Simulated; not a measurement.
# NpO2, a composed functional: a self-consistent calculation at fixed positions

Program: an electronic-structure code (development build), plane waves with its own PAW datasets. The cell matches entry 9009025 of the Crystallography Open Database, at 1.008 times its volume per atom.

## Input

Lengths are in Å, energies in eV and positions fractional. Keys for the starting density, mixing and convergence are left out.

```yaml
crystal:
  lattice:
    - [0.0, 2.724168, 2.724168]
    - [2.724168, 0.0, 2.724168]
    - [2.724168, 2.724168, 0.0]
  atoms:
    - { symbol: Np, position: [0.0, 0.0, 0.0] }
    - { symbol: O, position: [0.25, 0.25, 0.25] }
    - { symbol: O, position: [0.75, 0.75, 0.75] }
kpoints:
  mp_grid: { grid: [6, 6, 6], shift: [0.0, 0.0, 0.0] }
magnetization:
  spin_polarized: false
scf:
  occupations: { method: fermi_dirac, width: 0.0243 }
  lower_state_search: "off"
hamiltonian:
  pseudopotentials: { kind: paw }
  xc: { exchange: b88, correlation: pbe }
basis:
  ecutwfc: 420
```

## Result

- Free energy: -15758.9836 eV per cell, -5252.9945 eV per atom (its zero depends on the PAW datasets)
- Energy extrapolated to zero smearing: -15758.9694 eV per cell
- Valence electrons: 27
- k-points at the start of the run: 16
- Spin: not polarised

Electrons near each atom are the smooth valence density's integral over a sphere (radii in Å: Np 1.40, O 0.95). The spheres may overlap, only waves up to 11 Å⁻¹ are summed, and the values aren't ionic charges.

| Atom | Electrons |
|---|---|
| Np 1 | 12.10 |
| O 2 | 5.70 |
| O 3 | 5.70 |

Long-wave Fourier components of the smooth valence density, as the integral over the cell of the density times exp(-iG·r), in electrons:

| h k l | d, Å | Re | Im |
|---|---|---|---|
| 0 0 1 | 3.146 | 6.96 | 0.00 |
| 0 1 0 | 3.146 | 6.96 | 0.00 |
| 1 0 0 | 3.146 | 6.96 | 0.00 |
| 1 1 1 | 3.146 | 6.96 | 0.00 |
| 0 1 1 | 2.724 | -2.81 | 0.00 |
| 1 0 1 | 2.724 | -2.81 | 0.00 |
| 1 1 0 | 2.724 | -2.81 | 0.00 |
| 0 1 -1 | 1.926 | 8.28 | 0.00 |
| 1 0 -1 | 1.926 | 8.28 | 0.00 |
| 1 1 2 | 1.926 | 8.28 | 0.00 |
| 1 -1 0 | 1.926 | 8.28 | 0.00 |
| 1 2 1 | 1.926 | 8.28 | 0.00 |
| 2 1 1 | 1.926 | 8.28 | 0.00 |
| 0 1 2 | 1.643 | 1.38 | 0.00 |

This state isn't known to be the ground state.
